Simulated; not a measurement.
# CH4, PBE: a self-consistent calculation at fixed positions

Program: an electronic-structure code (development build), plane waves with its own PAW datasets. The system is an isolated atom, molecule or cluster in a periodic box.

## Input

Lengths are in Å, energies in eV and positions fractional. Keys for the starting density, mixing and convergence are left out.

```yaml
crystal:
  lattice:
    - [13.210875, 0.0, 0.0]
    - [0.0, 13.241821, 0.0]
    - [0.0, 0.0, 13.139291]
  atoms:
    - { symbol: C, position: [0.512067227, 0.482623678, 0.483542416] }
    - { symbol: H, position: [0.498532537, 0.435653564, 0.560946901] }
    - { symbol: H, position: [0.563325948, 0.464606124, 0.439053099] }
    - { symbol: H, position: [0.514375394, 0.564346436, 0.507289384] }
    - { symbol: H, position: [0.436674052, 0.470418515, 0.457150413] }
kpoints:
  mp_grid: { grid: [1, 1, 1], shift: [0.0, 0.0, 0.0] }
magnetization:
  spin_polarized: false
scf:
  occupations: { method: gaussian, width: 0.1804 }
  lower_state_search: "off"
hamiltonian:
  pseudopotentials: { kind: paw }
  xc: pbe
basis:
  ecutwfc: 420
```

## Result

- Free energy: -314.7019 eV per cell, -62.9404 eV per atom (its zero depends on the PAW datasets)
- Energy extrapolated to zero smearing: -314.7019 eV per cell
- Valence electrons: 8
- k-points at the start of the run: 1
- Spin: not polarised

Electrons near each atom are the smooth valence density's integral over a sphere (radii in Å: C 1.06, H 0.66). The spheres may overlap, only waves up to 11 Å⁻¹ are summed, and the values aren't ionic charges.

| Atom | Electrons |
|---|---|
| C 1 | 4.66 |
| H 2 | 0.75 |
| H 3 | 1.10 |
| H 4 | 0.83 |
| H 5 | 0.90 |

Long-wave Fourier components of the smooth valence density, as its integral over the cell times exp(-iG·r), in electrons:

| h k l | d, Å | Re | Im |
|---|---|---|---|
| 0 1 0 | 13.242 | -7.58 | -0.82 |
| 1 0 0 | 13.211 | -7.64 | 0.39 |
| 0 0 1 | 13.139 | -7.60 | -0.61 |
| 1 1 0 | 9.352 | 7.26 | 0.41 |
| 1 -1 0 | 9.352 | 7.23 | -1.14 |
| 0 1 1 | 9.327 | 7.17 | 1.36 |
| 0 1 -1 | 9.327 | 7.26 | 0.14 |
| 1 0 1 | 9.316 | 7.32 | 0.19 |
| 1 0 -1 | 9.316 | 7.22 | -0.92 |
| 1 1 1 | 7.619 | -6.91 | -0.94 |
| 1 1 -1 | 7.619 | -6.89 | 0.20 |
| 1 -1 1 | 7.619 | -6.96 | 0.51 |
| 1 -1 -1 | 7.619 | -6.80 | 1.60 |
| 0 2 0 | 6.621 | 6.46 | 1.49 |

This state isn't known to be the ground state.
